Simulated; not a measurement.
# Sr4Ru2O8, PBE: a self-consistent calculation at fixed positions

Program: an electronic-structure code (development build), plane waves with its own PAW datasets. The cell is a slab in vacuum. It was generated, and needn't be a real material.

## Input

Lengths are in Å, energies in eV and positions fractional. Keys for the starting density, mixing and convergence are left out.

```yaml
crystal:
  lattice:
    - [3.924613, 0.0, 0.0]
    - [0.016941, -3.924382, 0.0]
    - [0.0, 0.0, 27.35614966]
  atoms:
    - { symbol: Sr, position: [0.285894, 0.748246, 0.46158199] }
    - { symbol: Sr, position: [0.767041, 0.293043, 0.68175671] }
    - { symbol: Sr, position: [0.249126, 0.780048, 0.31834612] }
    - { symbol: Sr, position: [0.741, 0.294486, 0.54362794] }
    - { symbol: Ru, position: [0.846252, 0.236336, 0.38263259] }
    - { symbol: Ru, position: [0.232272, 0.776163, 0.61479849] }
    - { symbol: O, position: [0.753387, 0.746851, 0.37970711] }
    - { symbol: O, position: [0.278263, 0.260526, 0.61961342] }
    - { symbol: O, position: [0.280843, 0.30399, 0.37989163] }
    - { symbol: O, position: [0.811861, 0.6812, 0.6117625] }
    - { symbol: O, position: [0.786329, 0.257165, 0.31071624] }
    - { symbol: O, position: [0.23956, 0.819027, 0.53844588] }
    - { symbol: O, position: [0.830942, 0.265847, 0.46738296] }
    - { symbol: O, position: [0.312062, 0.769963, 0.68928376] }
kpoints:
  mp_grid: { grid: [5, 5, 1], shift: [0.0, 0.0, 0.0] }
magnetization:
  spin_polarized: false
scf:
  occupations: { method: fermi_dirac }
  lower_state_search: "off"
hamiltonian:
  pseudopotentials: { kind: paw }
  xc: pbe
efield:
  axis: 3
  dipole_correction: true
basis:
  ecutwfc: 420
```

## Result

- Free energy: -30478.5330 eV per cell, -2177.0381 eV per atom (its zero depends on the PAW datasets)
- Energy extrapolated to zero smearing: -30478.3503 eV per cell
- Valence electrons: 120
- k-points at the start of the run: 13
- Spin: not polarised

Electrons near each atom are the smooth valence density's integral over a sphere (radii in Å: Sr 1.40, Ru 1.40, O 0.95). The spheres may overlap, only waves up to 11 Å⁻¹ are summed, and the values aren't ionic charges.

| Atom | Electrons |
|---|---|
| Sr 1 | 8.21 |
| Sr 2 | 8.06 |
| Sr 3 | 8.09 |
| Sr 4 | 8.27 |
| Ru 5 | 15.97 |
| Ru 6 | 16.14 |
| O 7 | 5.70 |
| O 8 | 5.74 |
| O 9 | 5.81 |
| O 10 | 5.88 |
| O 11 | 5.60 |
| O 12 | 5.68 |
| O 13 | 5.64 |
| O 14 | 5.57 |

Long-wave Fourier components of the smooth valence density, as its integral over the cell times exp(-iG·r), in electrons:

| h k l | d, Å | Re | Im |
|---|---|---|---|
| 0 0 1 | 27.356 | -84.9 | 0.08 |
| 0 0 2 | 13.678 | 11.8 | -0.79 |
| 0 0 3 | 9.119 | 37.5 | 2.11 |
| 0 0 4 | 6.839 | -36.4 | -3.25 |
| 0 0 5 | 5.471 | 9.47 | 3.14 |
| 0 0 6 | 4.559 | 7.82 | -1.30 |
| 1 0 0 | 3.925 | 9.07 | -2.44 |
| 0 1 0 | 3.924 | -1.55 | -0.46 |
| 0 0 7 | 3.908 | -8.80 | -1.61 |
| 1 0 1 | 3.885 | 4.80 | -3.00 |
| 1 0 -1 | 3.885 | -19.1 | 6.92 |
| 0 1 1 | 3.885 | -11.5 | -1.14 |
| 0 1 -1 | 3.885 | 13.8 | 1.43 |
| 1 0 2 | 3.772 | -14.8 | 4.71 |

This state isn't known to be the ground state.
